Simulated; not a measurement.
# Te6SiSr, LDA: a self-consistent calculation at fixed positions

Program: an electronic-structure code (development build), plane waves with its own PAW datasets. The cell is a known structure type with other elements put in, then strained and with its atoms displaced. It was generated, and needn't be a real material.

## Input

Lengths are in Å, energies in eV and positions fractional. Keys for the starting density, mixing and convergence are left out.

```yaml
crystal:
  lattice:
    - [4.742982, 2.70491, 3.13884]
    - [-4.7516, 2.743098, 3.118194]
    - [0.028763, -5.409709, 3.094539]
  atoms:
    - { symbol: Te, position: [0.255764, 0.926698, 0.260488] }
    - { symbol: Te, position: [0.259569, 0.259137, 0.928118] }
    - { symbol: Te, position: [0.932982, 0.261275, 0.231878] }
    - { symbol: Te, position: [0.748509, 0.069126, 0.744147] }
    - { symbol: Te, position: [0.076163, 0.740043, 0.758118] }
    - { symbol: Te, position: [0.764466, 0.757177, 0.088806] }
    - { symbol: Si, position: [0.997676, 0.991243, 0.003367] }
    - { symbol: Sr, position: [0.510659, 0.502538, 0.511717] }
kpoints:
  mp_grid: { grid: [3, 3, 3], shift: [0.5, 0.0, 0.0] }
magnetization:
  spin_polarized: false
scf:
  occupations: { method: fermi_dirac, width: 0.0748 }
  lower_state_search: "off"
hamiltonian:
  pseudopotentials: { kind: paw }
  xc: lda
basis:
  ecutwfc: 420
```

## Result

- Free energy: -45010.5822 eV per cell, -5626.3228 eV per atom (its zero depends on the PAW datasets)
- Energy extrapolated to zero smearing: -45010.5421 eV per cell
- Valence electrons: 110
- k-points at the start of the run: 14
- Spin: not polarised

Electrons near each atom are the smooth valence density's integral over a sphere (radii in Å: Te 1.40, Si 1.40, Sr 1.40). The spheres may overlap, only waves up to 11 Å⁻¹ are summed, and the values aren't ionic charges.

| Atom | Electrons |
|---|---|
| Te 1 | 14.27 |
| Te 2 | 14.23 |
| Te 3 | 14.34 |
| Te 4 | 14.27 |
| Te 5 | 14.32 |
| Te 6 | 14.41 |
| Si 7 | 5.71 |
| Sr 8 | 7.92 |

Long-wave Fourier components of the smooth valence density, as its integral over the cell times exp(-iG·r), in electrons:

| h k l | d, Å | Re | Im |
|---|---|---|---|
| 0 1 0 | 6.179 | 18.1 | 0.64 |
| 1 0 0 | 6.177 | 19.9 | -0.17 |
| 0 0 1 | 6.112 | 20.1 | -0.66 |
| 1 -1 0 | 4.747 | 10.6 | -0.45 |
| 0 1 -1 | 4.725 | 9.68 | -0.65 |
| 1 0 -1 | 4.692 | 13.4 | 0.96 |
| 1 1 0 | 4.068 | 3.26 | 2.30 |
| 1 0 1 | 4.064 | 8.08 | -1.66 |
| 0 1 1 | 4.044 | 4.83 | -2.28 |
| 1 -1 1 | 3.765 | 14.5 | 0.00 |
| 1 1 -1 | 3.741 | 17.6 | 0.60 |
| 1 -1 -1 | 3.733 | 16.0 | 1.29 |
| 1 1 1 | 3.117 | -55.2 | 4.13 |
| 0 2 0 | 3.089 | -20.2 | 2.45 |

This state isn't known to be the ground state.
